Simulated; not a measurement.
# IK, LDA: a self-consistent calculation at fixed positions

Program: an electronic-structure code (development build), plane waves with its own PAW datasets. The cell is a known structure type with other elements put in, then strained and with its atoms displaced. It was generated, and needn't be a real material.

## Input

Lengths are in Å, energies in eV and positions fractional. Keys for the starting density, mixing and convergence are left out.

```yaml
crystal:
  lattice:
    - [4.366424, -0.016091, 0.07484]
    - [-0.016091, 4.452161, -0.140093]
    - [0.07484, -0.140093, 4.27171]
  atoms:
    - { symbol: I, position: [0.946333, 0.998956, 0.967073] }
    - { symbol: K, position: [0.571345, 0.531931, 0.597784] }
kpoints:
  mp_grid: { grid: [4, 4, 4], shift: [0.0, 0.5, 0.5] }
magnetization:
  spin_polarized: false
scf:
  occupations: { method: fermi_dirac }
  lower_state_search: "off"
hamiltonian:
  pseudopotentials: { kind: paw }
  xc: lda
basis:
  ecutwfc: 420
```

## Result

- Free energy: -8854.7621 eV per cell, -4427.3811 eV per atom (its zero depends on the PAW datasets)
- Energy extrapolated to zero smearing: -8854.7621 eV per cell
- Valence electrons: 26
- k-points at the start of the run: 32
- Spin: not polarised

Electrons near each atom are the smooth valence density's integral over a sphere (radii in Å: I 1.40, K 1.40). The spheres may overlap, only waves up to 11 Å⁻¹ are summed, and the values aren't ionic charges.

| Atom | Electrons |
|---|---|
| I 1 | 15.14 |
| K 2 | 7.84 |

Long-wave Fourier components of the smooth valence density, as its integral over the cell times exp(-iG·r), in electrons:

| h k l | d, Å | Re | Im |
|---|---|---|---|
| 0 1 0 | 4.445 | 6.84 | 1.40 |
| 1 0 0 | 4.364 | 6.53 | 7.19 |
| 0 0 1 | 4.263 | 7.44 | 6.40 |
| 0 1 -1 | 3.180 | 15.3 | 0.02 |
| 1 -1 0 | 3.123 | 15.0 | 2.12 |
| 1 1 0 | 3.106 | 13.9 | 0.39 |
| 1 0 1 | 3.103 | 11.4 | 0.86 |
| 1 0 -1 | 2.999 | 15.0 | 2.15 |
| 0 1 1 | 2.983 | 13.3 | -1.50 |
| 1 -1 1 | 2.607 | 4.69 | 7.85 |
| 1 1 -1 | 2.535 | 4.23 | 1.31 |
| 1 1 1 | 2.486 | 5.82 | 8.34 |
| 1 -1 -1 | 2.440 | 4.36 | -0.44 |
| 0 2 0 | 2.223 | 10.6 | -1.26 |

This state isn't known to be the ground state.
